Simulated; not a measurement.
# TlNb3, a composed functional: a self-consistent calculation at fixed positions

Program: an electronic-structure code (development build), plane waves with its own PAW datasets. The cell is a slab in vacuum. It was generated, and needn't be a real material.

## Input

Lengths are in Å, energies in eV and positions fractional. Keys for the starting density, mixing and convergence are left out.

```yaml
crystal:
  lattice:
    - [6.272393, 0.0, 0.0]
    - [-3.131216, -5.436081, 0.0]
    - [0.0, 0.0, 17.40863612]
  atoms:
    - { symbol: Tl, position: [0.879192, 0.131015, 0.51173659] }
    - { symbol: Nb, position: [0.885181, 0.625375, 0.49608892] }
    - { symbol: Nb, position: [0.350107, 0.715918, 0.4948286] }
    - { symbol: Nb, position: [0.349645, 0.199028, 0.48826341] }
kpoints:
  mp_grid: { grid: [4, 4, 1], shift: [0.0, 0.0, 0.0] }
magnetization:
  spin_polarized: false
scf:
  occupations: { method: fermi_dirac }
  lower_state_search: "off"
hamiltonian:
  pseudopotentials: { kind: paw }
  xc: { exchange: { rpw86: 0.7, slater: 0.3 }, correlation: pbe }
efield:
  axis: 3
  dipole_correction: true
  amplitude: -0.056
basis:
  ecutwfc: 420
```

## Result

- Free energy: -24974.5661 eV per cell, -6243.6415 eV per atom (its zero depends on the PAW datasets)
- Energy extrapolated to zero smearing: -24974.3874 eV per cell
- Valence electrons: 52
- k-points at the start of the run: 10
- Spin: not polarised

Electrons near each atom are the smooth valence density's integral over a sphere (radii in Å: Tl 1.40, Nb 1.40). The spheres may overlap, only waves up to 11 Å⁻¹ are summed, and the values aren't ionic charges.

| Atom | Electrons |
|---|---|
| Tl 1 | 11.33 |
| Nb 2 | 11.05 |
| Nb 3 | 11.06 |
| Nb 4 | 11.00 |

Long-wave Fourier components of the smooth valence density, as its integral over the cell times exp(-iG·r), in electrons:

| h k l | d, Å | Re | Im |
|---|---|---|---|
| 0 0 1 | 17.409 | -50.7 | -0.70 |
| 0 0 2 | 8.704 | 47.1 | 1.31 |
| 0 0 3 | 5.803 | -42.1 | -1.75 |
| 0 1 0 | 5.436 | 0.91 | -0.04 |
| 1 0 0 | 5.435 | 3.32 | -2.77 |
| 1 -1 0 | 5.431 | -1.72 | -0.54 |
| 0 1 1 | 5.189 | -0.50 | 0.54 |
| 0 1 -1 | 5.189 | -1.24 | -0.52 |
| 1 0 1 | 5.188 | -4.44 | 3.66 |
| 1 0 -1 | 5.188 | -2.05 | 1.74 |
| 1 -1 1 | 5.184 | 0.35 | 0.34 |
| 1 -1 -1 | 5.184 | 3.02 | 0.72 |
| 0 1 2 | 4.611 | 0.06 | -0.91 |
| 0 1 -2 | 4.611 | 1.45 | 1.09 |

This state isn't known to be the ground state.
